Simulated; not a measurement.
# Au4Eu2Si4, r2SCAN: a self-consistent calculation at fixed positions

Program: an electronic-structure code (development build), plane waves with its own PAW datasets. The cell matches entry 1510396 of the Crystallography Open Database, at 1.014 times its volume per atom.

## Input

Lengths are in Å, energies in eV and positions fractional. Keys for the starting density, mixing and convergence are left out.

```yaml
crystal:
  lattice:
    - [0.0, 4.37222355, 0.0]
    - [2.18611178, -2.18611178, 5.07849036]
    - [-4.37222355, 0.0, 10.15698072]
  atoms:
    - { symbol: Au, position: [0.125, 0.25, 0.625] }
    - { symbol: Au, position: [0.625, 0.25, 0.125] }
    - { symbol: Au, position: [0.375, 0.75, 0.875] }
    - { symbol: Au, position: [0.875, 0.75, 0.375] }
    - { symbol: Eu, position: [0.0, 0.0, 0.0], spin: 7.0 }
    - { symbol: Eu, position: [0.5, 0.0, 0.5], spin: -7.0 }
    - { symbol: Si, position: [0.195, 0.39, 0.195] }
    - { symbol: Si, position: [0.695, 0.39, 0.695] }
    - { symbol: Si, position: [0.305, 0.61, 0.305] }
    - { symbol: Si, position: [0.805, 0.61, 0.805] }
kpoints:
  mp_grid: { grid: [5, 5, 3], shift: [0.0, 0.5, 0.5] }
magnetization:
  spin_polarized: true
scf:
  occupations: { method: methfessel_paxton, width: 0.0361 }
hamiltonian:
  pseudopotentials: { kind: paw }
  xc: r2scan
basis:
  ecutwfc: 500
```

## Result

- Free energy: -72776.4242 eV per cell, -7277.6424 eV per atom (its zero depends on the PAW datasets)
- Energy extrapolated to zero smearing: -72776.4242 eV per cell
- Valence electrons: 126
- k-points at the start of the run: 24
- Spin: collinear
- Total spin moment of the cell: about 0.0 μB

Electrons near each atom are the smooth valence density's integral over a sphere (radii in Å: Au 1.40, Eu 1.40, Si 1.40). The spheres may overlap, only waves up to 11 Å⁻¹ are summed, and the values aren't ionic charges. The spin moments are the program's own, from other spheres that don't overlap.

| Atom | Electrons | Spin moment, μB |
|---|---|---|
| Au 1 | 17.99 | 0.00 |
| Au 2 | 17.99 | 0.00 |
| Au 3 | 17.99 | 0.00 |
| Au 4 | 17.99 | 0.00 |
| Eu 5 | 14.78 | 6.76 |
| Eu 6 | 14.78 | -6.76 |
| Si 7 | 3.54 | 0.00 |
| Si 8 | 3.54 | 0.00 |
| Si 9 | 3.54 | 0.00 |
| Si 10 | 3.54 | 0.00 |

Long-wave Fourier components of the smooth valence density, as its integral over the cell times exp(-iG·r), in electrons:

| h k l | d, Å | Re | Im |
|---|---|---|---|
| 0 1 2 | 5.079 | -34.5 | 0.00 |
| 0 1 0 | 4.016 | 17.9 | 0.00 |
| 0 0 2 | 4.016 | 17.9 | 0.00 |
| 1 -1 -1 | 4.016 | 17.9 | 0.00 |
| 1 0 1 | 4.016 | 17.9 | 0.00 |
| 1 -1 1 | 3.092 | -23.7 | 0.00 |
| 1 0 -1 | 3.092 | -23.7 | 0.00 |
| 0 2 2 | 2.677 | 18.6 | 0.00 |
| 0 1 4 | 2.677 | 18.6 | 0.00 |
| 1 -2 -3 | 2.677 | 18.6 | 0.00 |
| 1 1 3 | 2.677 | 18.6 | 0.00 |
| 1 -2 -1 | 2.641 | 59.1 | 0.00 |
| 1 1 1 | 2.641 | 59.1 | 0.00 |
| 1 0 3 | 2.641 | 59.1 | 0.00 |

This state isn't known to be the ground state.
